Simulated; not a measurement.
# LuKS2, PBE: a self-consistent calculation at fixed positions

Program: an electronic-structure code (development build), plane waves with its own PAW datasets. The cell is strained, with displaced atoms. It was generated, and needn't be a real material.

## Input

Lengths are in Å, energies in eV and positions fractional. Keys for the starting density, mixing and convergence are left out.

```yaml
crystal:
  lattice:
    - [4.048679, 0.008622, 0.000751]
    - [-2.016872, 3.348785, 0.049806]
    - [-2.020464, 1.22036, 7.359854]
  atoms:
    - { symbol: Lu, position: [0.519655, 0.527833, 0.49215] }
    - { symbol: K, position: [0.990122, 0.003174, 0.004288] }
    - { symbol: S, position: [0.235447, 0.771111, 0.696862] }
    - { symbol: S, position: [0.784003, 0.236462, 0.302244] }
kpoints:
  mp_grid: { grid: [5, 6, 3], shift: [0.0, 0.0, 0.5] }
magnetization:
  spin_polarized: false
scf:
  occupations: { method: fermi_dirac }
  lower_state_search: "off"
hamiltonian:
  pseudopotentials: { kind: paw }
  xc: pbe
basis:
  ecutwfc: 420
```

## Result

- Free energy: -18081.6600 eV per cell, -4520.4150 eV per atom (its zero depends on the PAW datasets)
- Energy extrapolated to zero smearing: -18081.6600 eV per cell
- Valence electrons: 46
- k-points at the start of the run: 46
- Spin: not polarised

Electrons near each atom are the smooth valence density's integral over a sphere (radii in Å: Lu 1.40, K 1.40, S 1.32). The spheres may overlap, only waves up to 11 Å⁻¹ are summed, and the values aren't ionic charges.

| Atom | Electrons |
|---|---|
| Lu 1 | 22.85 |
| K 2 | 7.87 |
| S 3 | 5.39 |
| S 4 | 5.46 |

Long-wave Fourier components of the smooth valence density, as its integral over the cell times exp(-iG·r), in electrons:

| h k l | d, Å | Re | Im |
|---|---|---|---|
| 0 0 1 | 7.341 | -18.6 | -1.33 |
| 0 0 2 | 3.671 | 19.1 | 1.52 |
| 1 0 0 | 3.438 | -11.6 | 2.57 |
| 1 -1 -1 | 3.425 | -12.3 | 0.55 |
| 0 1 0 | 3.299 | -11.6 | 3.01 |
| 1 0 -1 | 3.297 | 17.1 | -2.23 |
| 1 -1 0 | 3.286 | 17.4 | 1.61 |
| 0 1 1 | 3.233 | 17.2 | -2.38 |
| 1 0 1 | 2.958 | 26.7 | -1.36 |
| 1 -1 -2 | 2.949 | 26.8 | -0.34 |
| 0 1 -1 | 2.826 | 25.2 | -3.75 |
| 1 0 -2 | 2.707 | -9.03 | 3.94 |
| 0 1 2 | 2.706 | -9.23 | 0.87 |
| 1 -1 1 | 2.701 | -9.02 | -1.45 |

This state isn't known to be the ground state.
